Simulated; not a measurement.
# O6WSr2CoGa3Ta, PBE: a self-consistent calculation at fixed positions

Program: an electronic-structure code (development build), plane waves with its own PAW datasets. The cell is a stack of two films. It was generated, and needn't be a real material.

## Input

Lengths are in Å, energies in eV and positions fractional. Keys for the starting density, mixing and convergence are left out.

```yaml
crystal:
  lattice:
    - [5.550431, -0.002899, 0.011698]
    - [0.00286, -5.493189, 0.012935]
    - [0.014069, -0.015771, 6.713121]
  atoms:
    - { symbol: O, position: [0.476836, 0.433257, 0.431077] }
    - { symbol: O, position: [0.254923, 0.659934, 0.139961] }
    - { symbol: O, position: [0.980919, 0.923371, 0.487887] }
    - { symbol: O, position: [0.709963, 0.209667, 0.141529] }
    - { symbol: O, position: [0.709378, 0.665899, 0.145206] }
    - { symbol: O, position: [0.255297, 0.200869, 0.152377] }
    - { symbol: W, position: [0.489014, 0.436501, 0.145599] }
    - { symbol: Sr, position: [0.480088, 0.936459, 0.462131] }
    - { symbol: Sr, position: [0.9832, 0.433728, 0.458377] }
    - { symbol: Co, position: [0.983566, 0.940231, 0.144807] }
    - { symbol: Ga, position: [0.27885, 0.070771, 0.831853] }
    - { symbol: Ta, position: [0.779166, 0.078095, 0.830896] }
    - { symbol: Ga, position: [0.533068, 0.585614, 0.842093] }
    - { symbol: Ga, position: [0.036571, 0.578599, 0.83564] }
kpoints:
  mp_grid: { grid: [3, 4, 3], shift: [0.0, 0.5, 0.5] }
magnetization:
  spin_polarized: false
scf:
  occupations: { method: fermi_dirac }
  lower_state_search: "off"
hamiltonian:
  pseudopotentials: { kind: paw }
  xc: pbe
basis:
  ecutwfc: 420
```

## Result

- Free energy: -47282.9316 eV per cell, -3377.3523 eV per atom (its zero depends on the PAW datasets)
- Energy extrapolated to zero smearing: -47282.7834 eV per cell
- Valence electrons: 139
- k-points at the start of the run: 18
- Spin: not polarised

Electrons near each atom are the smooth valence density's integral over a sphere (radii in Å: O 0.95, W 1.40, Sr 1.40, Co 1.39, Ga 1.40, Ta 1.40). The spheres may overlap, only waves up to 11 Å⁻¹ are summed, and the values aren't ionic charges.

| Atom | Electrons |
|---|---|
| O 1 | 5.69 |
| O 2 | 5.80 |
| O 3 | 5.50 |
| O 4 | 5.88 |
| O 5 | 5.84 |
| O 6 | 5.79 |
| W 7 | 14.84 |
| Sr 8 | 8.08 |
| Sr 9 | 8.09 |
| Co 10 | 16.62 |
| Ga 11 | 12.05 |
| Ta 12 | 11.04 |
| Ga 13 | 12.40 |
| Ga 14 | 11.91 |

Long-wave Fourier components of the smooth valence density, as its integral over the cell times exp(-iG·r), in electrons:

| h k l | d, Å | Re | Im |
|---|---|---|---|
| 0 0 1 | 6.713 | 28.0 | -6.47 |
| 1 0 0 | 5.550 | 0.79 | -1.20 |
| 0 1 0 | 5.493 | 0.78 | 1.82 |
| 1 0 1 | 4.287 | 1.59 | 0.04 |
| 1 0 -1 | 4.269 | -1.53 | -0.50 |
| 0 1 1 | 4.261 | -2.30 | 1.13 |
| 0 1 -1 | 4.242 | 1.38 | 1.49 |
| 1 1 0 | 3.906 | 18.1 | 8.30 |
| 1 -1 0 | 3.902 | 20.8 | -7.95 |
| 1 1 1 | 3.386 | 22.6 | -11.0 |
| 1 -1 -1 | 3.374 | 17.5 | 12.1 |
| 1 -1 1 | 3.373 | 10.4 | -21.2 |
| 1 1 -1 | 3.367 | 3.66 | 20.8 |
| 0 0 2 | 3.357 | -10.4 | 2.29 |

This state isn't known to be the ground state.
